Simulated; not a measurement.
# O4PrClBi2, r2SCAN: a self-consistent calculation at fixed positions

Program: an electronic-structure code (development build), plane waves with its own PAW datasets. The cell is strained, with displaced atoms. It was generated, and needn't be a real material.

## Input

Lengths are in Å, energies in eV and positions fractional. Keys for the starting density, mixing and convergence are left out.

```yaml
crystal:
  lattice:
    - [3.771985, -0.030482, -0.014624]
    - [-0.030482, 3.849388, 0.052748]
    - [-0.033598, 0.121181, 8.945881]
  atoms:
    - { symbol: O, position: [0.490258, 0.972896, 0.831636] }
    - { symbol: O, position: [0.026937, 0.496172, 0.829331] }
    - { symbol: O, position: [0.534459, 0.014314, 0.157469] }
    - { symbol: O, position: [0.007937, 0.466054, 0.163289] }
    - { symbol: Pr, position: [0.006382, 0.99828, 0.993405] }
    - { symbol: Cl, position: [0.947977, 0.992088, 0.494689] }
    - { symbol: Bi, position: [0.489988, 0.525278, 0.715116] }
    - { symbol: Bi, position: [0.461421, 0.494586, 0.27269] }
kpoints:
  mp_grid: { grid: [5, 5, 2], shift: [0.0, 0.0, 0.0] }
magnetization:
  spin_polarized: false
scf:
  occupations: { method: methfessel_paxton, width: 0.1845 }
  lower_state_search: standard
hamiltonian:
  pseudopotentials: { kind: paw }
  xc: r2scan
basis:
  ecutwfc: 500
```

## Result

- Free energy: -35132.9147 eV per cell, -4391.6143 eV per atom (its zero depends on the PAW datasets)
- Energy extrapolated to zero smearing: -35132.9054 eV per cell
- Valence electrons: 74
- k-points at the start of the run: 26
- Spin: not polarised

Electrons near each atom are the smooth valence density's integral over a sphere (radii in Å: O 0.95, Pr 1.40, Cl 1.28, Bi 1.40). The spheres may overlap, only waves up to 11 Å⁻¹ are summed, and the values aren't ionic charges.

| Atom | Electrons |
|---|---|
| O 1 | 5.81 |
| O 2 | 5.81 |
| O 3 | 5.78 |
| O 4 | 5.83 |
| Pr 5 | 10.50 |
| Cl 6 | 6.22 |
| Bi 7 | 12.94 |
| Bi 8 | 12.95 |

Long-wave Fourier components of the smooth valence density, as the integral over the cell of the density times exp(-iG·r), in electrons:

| h k l | d, Å | Re | Im |
|---|---|---|---|
| 0 0 1 | 8.943 | 12.0 | 0.41 |
| 0 0 2 | 4.472 | -16.6 | -1.06 |
| 0 1 0 | 3.848 | -7.05 | 0.70 |
| 1 0 0 | 3.772 | -7.04 | -1.99 |
| 0 1 1 | 3.570 | 2.68 | -0.52 |
| 0 1 -1 | 3.500 | 9.70 | -1.12 |
| 1 0 -1 | 3.484 | 5.76 | -1.17 |
| 1 0 1 | 3.466 | 6.04 | -1.50 |
| 0 0 3 | 2.981 | -7.93 | -0.28 |
| 0 1 2 | 2.957 | 22.4 | 1.22 |
| 1 0 -2 | 2.893 | 20.1 | 1.52 |
| 0 1 -2 | 2.878 | 24.1 | -1.81 |
| 1 0 2 | 2.873 | 23.5 | 4.91 |
| 1 -1 0 | 2.715 | 4.77 | 6.47 |

This state isn't known to be the ground state. Spin polarisation was switched off, and a magnetic state may lie much lower.
